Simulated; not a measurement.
# Ca2B2O7, PBE: a self-consistent calculation at fixed positions

Program: an electronic-structure code (development build), plane waves with its own PAW datasets. The cell is a slab in vacuum. It was generated, and needn't be a real material.

## Input

Lengths are in Å, energies in eV and positions fractional. Keys for the starting density, mixing and convergence are left out.

```yaml
crystal:
  lattice:
    - [5.527907, 0.0, 0.0]
    - [-0.868941, -7.5693, 0.0]
    - [0.0, 0.0, 13.468563]
  atoms:
    - { symbol: Ca, position: [0.307797, 0.652531, 0.033672] }
    - { symbol: Ca, position: [0.591403, 0.989353, 0.175876] }
    - { symbol: B, position: [0.198529, 0.168707, 0.018239] }
    - { symbol: B, position: [0.630205, 0.440169, 0.198866] }
    - { symbol: O, position: [0.821355, 0.598969, 0.213967] }
    - { symbol: O, position: [0.273815, 0.148072, 0.125533] }
    - { symbol: O, position: [0.567456, 0.468793, 0.077568] }
    - { symbol: O, position: [0.257913, 0.778706, 0.177732] }
    - { symbol: O, position: [0.769343, 0.238341, 0.202831] }
    - { symbol: O, position: [0.596793, 0.831712, 0.018419] }
    - { symbol: O, position: [0.069567, 0.345931, 0.011304] }
kpoints:
  mp_grid: { grid: [4, 3, 1], shift: [0.0, 0.0, 0.0] }
magnetization:
  spin_polarized: false
scf:
  occupations: { method: fermi_dirac }
  lower_state_search: "off"
hamiltonian:
  pseudopotentials: { kind: paw }
  xc: pbe
basis:
  ecutwfc: 420
```

## Result

- Free energy: -7905.7929 eV per cell, -718.7084 eV per atom (its zero depends on the PAW datasets)
- Energy extrapolated to zero smearing: -7905.4962 eV per cell
- Valence electrons: 68
- k-points at the start of the run: 7
- Spin: not polarised

Electrons near each atom are the smooth valence density's integral over a sphere (radii in Å: Ca 1.40, B 1.15, O 0.95). The spheres may overlap, only waves up to 11 Å⁻¹ are summed, and the values aren't ionic charges.

| Atom | Electrons |
|---|---|
| Ca 1 | 8.84 |
| Ca 2 | 8.61 |
| B 3 | 2.89 |
| B 4 | 2.89 |
| O 5 | 5.43 |
| O 6 | 5.53 |
| O 7 | 5.42 |
| O 8 | 5.36 |
| O 9 | 5.45 |
| O 10 | 5.43 |
| O 11 | 5.44 |

Long-wave Fourier components of the smooth valence density, as its integral over the cell times exp(-iG·r), in electrons:

| h k l | d, Å | Re | Im |
|---|---|---|---|
| 0 0 1 | 13.469 | 44.3 | -38.5 |
| 0 1 0 | 7.569 | -3.40 | 2.44 |
| 0 0 2 | 6.734 | 4.15 | -35.2 |
| 0 1 1 | 6.599 | -3.67 | 1.09 |
| 0 1 -1 | 6.599 | -4.22 | 3.46 |
| 1 0 0 | 5.492 | -12.8 | -0.82 |
| 1 0 1 | 5.085 | -3.75 | 0.68 |
| 1 0 -1 | 5.085 | -15.2 | -14.9 |
| 0 1 2 | 5.031 | -6.58 | 0.73 |
| 0 1 -2 | 5.031 | -6.61 | 3.91 |
| 1 -1 0 | 4.708 | -9.71 | 7.50 |
| 0 0 3 | 4.489 | -6.77 | -6.21 |
| 1 -1 1 | 4.444 | -6.61 | 20.6 |
| 1 -1 -1 | 4.444 | 2.13 | 1.56 |

This state isn't known to be the ground state.
